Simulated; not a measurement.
# Si4O8, r2SCAN: a self-consistent calculation at fixed positions

Program: an electronic-structure code (development build), plane waves with its own PAW datasets. The cell matches entry 9008229 of the Crystallography Open Database, at 0.974 times its volume per atom.

## Input

Lengths are in Å, energies in eV and positions fractional. Keys for the starting density, mixing and convergence are left out.

```yaml
crystal:
  lattice:
    - [4.95152603, 0.0, 0.0]
    - [0.0, 4.95152603, 0.0]
    - [0.0, 0.0, 6.95354416]
  atoms:
    - { symbol: Si, position: [0.29525, 0.29525, 0.0] }
    - { symbol: Si, position: [0.20475, 0.79525, 0.25] }
    - { symbol: Si, position: [0.70475, 0.70475, 0.5] }
    - { symbol: Si, position: [0.79525, 0.20475, 0.75] }
    - { symbol: O, position: [0.2406, 0.09515, 0.17482] }
    - { symbol: O, position: [0.40485, 0.7406, 0.42482] }
    - { symbol: O, position: [0.7594, 0.90485, 0.67482] }
    - { symbol: O, position: [0.59515, 0.2594, 0.92482] }
    - { symbol: O, position: [0.7406, 0.40485, 0.57518] }
    - { symbol: O, position: [0.90485, 0.7594, 0.32518] }
    - { symbol: O, position: [0.2594, 0.59515, 0.07518] }
    - { symbol: O, position: [0.09515, 0.2406, 0.82518] }
kpoints:
  mp_grid: { grid: [4, 4, 3], shift: [0.0, 0.0, 0.5] }
magnetization:
  spin_polarized: false
scf:
  occupations: { method: fermi_dirac, width: 0.0118 }
  lower_state_search: "off"
hamiltonian:
  pseudopotentials: { kind: paw }
  xc: r2scan
basis:
  ecutwfc: 500
```

## Result

- Free energy: -7120.1085 eV per cell, -593.3424 eV per atom (its zero depends on the PAW datasets)
- Energy extrapolated to zero smearing: -7120.1085 eV per cell
- Valence electrons: 64
- k-points at the start of the run: 12
- Spin: not polarised

Electrons near each atom are the smooth valence density's integral over a sphere (radii in Å: Si 1.40, O 0.95). The spheres may overlap, only waves up to 11 Å⁻¹ are summed, and the values aren't ionic charges.

| Atom | Electrons |
|---|---|
| Si 1 | 7.87 |
| Si 2 | 7.87 |
| Si 3 | 7.87 |
| Si 4 | 7.87 |
| O 5 | 6.07 |
| O 6 | 6.07 |
| O 7 | 6.07 |
| O 8 | 6.07 |
| O 9 | 6.07 |
| O 10 | 6.07 |
| O 11 | 6.07 |
| O 12 | 6.07 |

Long-wave Fourier components of the smooth valence density, as its integral over the cell times exp(-iG·r), in electrons:

| h k l | d, Å | Re | Im |
|---|---|---|---|
| 0 1 1 | 4.033 | 14.6 | -14.6 |
| 0 1 -1 | 4.033 | -14.6 | -14.6 |
| 1 0 1 | 4.033 | -14.6 | -14.6 |
| 1 0 -1 | 4.033 | 14.6 | -14.6 |
| 1 1 0 | 3.501 | 2.30 | 0.00 |
| 1 -1 0 | 3.501 | 2.30 | 0.00 |
| 1 1 1 | 3.127 | 0.00 | 6.89 |
| 1 1 -1 | 3.127 | 0.00 | 6.89 |
| 1 -1 1 | 3.127 | -6.89 | 0.00 |
| 1 -1 -1 | 3.127 | 6.89 | 0.00 |
| 0 1 2 | 2.845 | -10.1 | 0.00 |
| 0 1 -2 | 2.845 | -10.1 | 0.00 |
| 1 0 2 | 2.845 | -10.1 | 0.00 |
| 1 0 -2 | 2.845 | -10.1 | 0.00 |

This state isn't known to be the ground state.
